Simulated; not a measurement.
# OH, r2SCAN: a self-consistent calculation at fixed positions

Program: an electronic-structure code (development build), plane waves with its own PAW datasets. The system is an isolated atom, molecule or cluster in a periodic box.

## Input

Lengths are in Å, energies in eV and positions fractional. Keys for the starting density, mixing and convergence are left out.

```yaml
crystal:
  lattice:
    - [10.587117, 0.0, 0.0]
    - [0.0, 11.135097, 0.0]
    - [0.0, 0.0, 11.635521]
  atoms:
    - { symbol: O, position: [0.481766656, 0.515410197, 0.464503048], spin: 1.0 }
    - { symbol: H, position: [0.518233344, 0.484589803, 0.535496952], spin: 0.0 }
kpoints:
  mp_grid: { grid: [1, 1, 1], shift: [0.0, 0.0, 0.0] }
magnetization:
  spin_polarized: true
scf:
  occupations: { method: fermi_dirac }
hamiltonian:
  pseudopotentials: { kind: paw }
  xc: r2scan
basis:
  ecutwfc: 500
```

## Result

- Free energy: -581.4726 eV per cell, -290.7363 eV per atom (its zero depends on the PAW datasets)
- Energy extrapolated to zero smearing: -581.4726 eV per cell
- Valence electrons: 7
- k-points at the start of the run: 1
- Spin: collinear
- Total spin moment of the cell: about 1.0 μB

Electrons near each atom are the smooth valence density's integral over a sphere (radii in Å: O 0.95, H 0.66). The spheres may overlap, only waves up to 11 Å⁻¹ are summed, and the values aren't ionic charges. The spin moments are the program's own, from other spheres that don't overlap.

| Atom | Electrons | Spin moment, μB |
|---|---|---|
| O 1 | 5.50 | 0.33 |
| H 2 | 1.04 | -0.01 |

Long-wave Fourier components of the smooth valence density, as its integral over the cell times exp(-iG·r), in electrons:

| h k l | d, Å | Re | Im |
|---|---|---|---|
| 0 0 1 | 11.636 | -6.65 | -1.23 |
| 0 1 0 | 11.135 | -6.79 | 0.54 |
| 1 0 0 | 10.587 | -6.72 | -0.63 |
| 0 1 1 | 8.045 | 6.59 | 0.68 |
| 0 1 -1 | 8.045 | 6.31 | -1.70 |
| 1 0 1 | 7.831 | 6.25 | 1.78 |
| 1 0 -1 | 7.831 | 6.53 | -0.58 |
| 1 1 0 | 7.673 | 6.61 | 0.10 |
| 1 -1 0 | 7.673 | 6.43 | 1.12 |
| 1 1 1 | 6.405 | -6.28 | -1.25 |
| 1 1 -1 | 6.405 | -6.29 | 1.06 |
| 1 -1 1 | 6.405 | -5.84 | -2.20 |
| 1 -1 -1 | 6.405 | -6.38 | 0.06 |
| 0 0 2 | 5.818 | 5.70 | 2.21 |

This state isn't known to be the ground state.
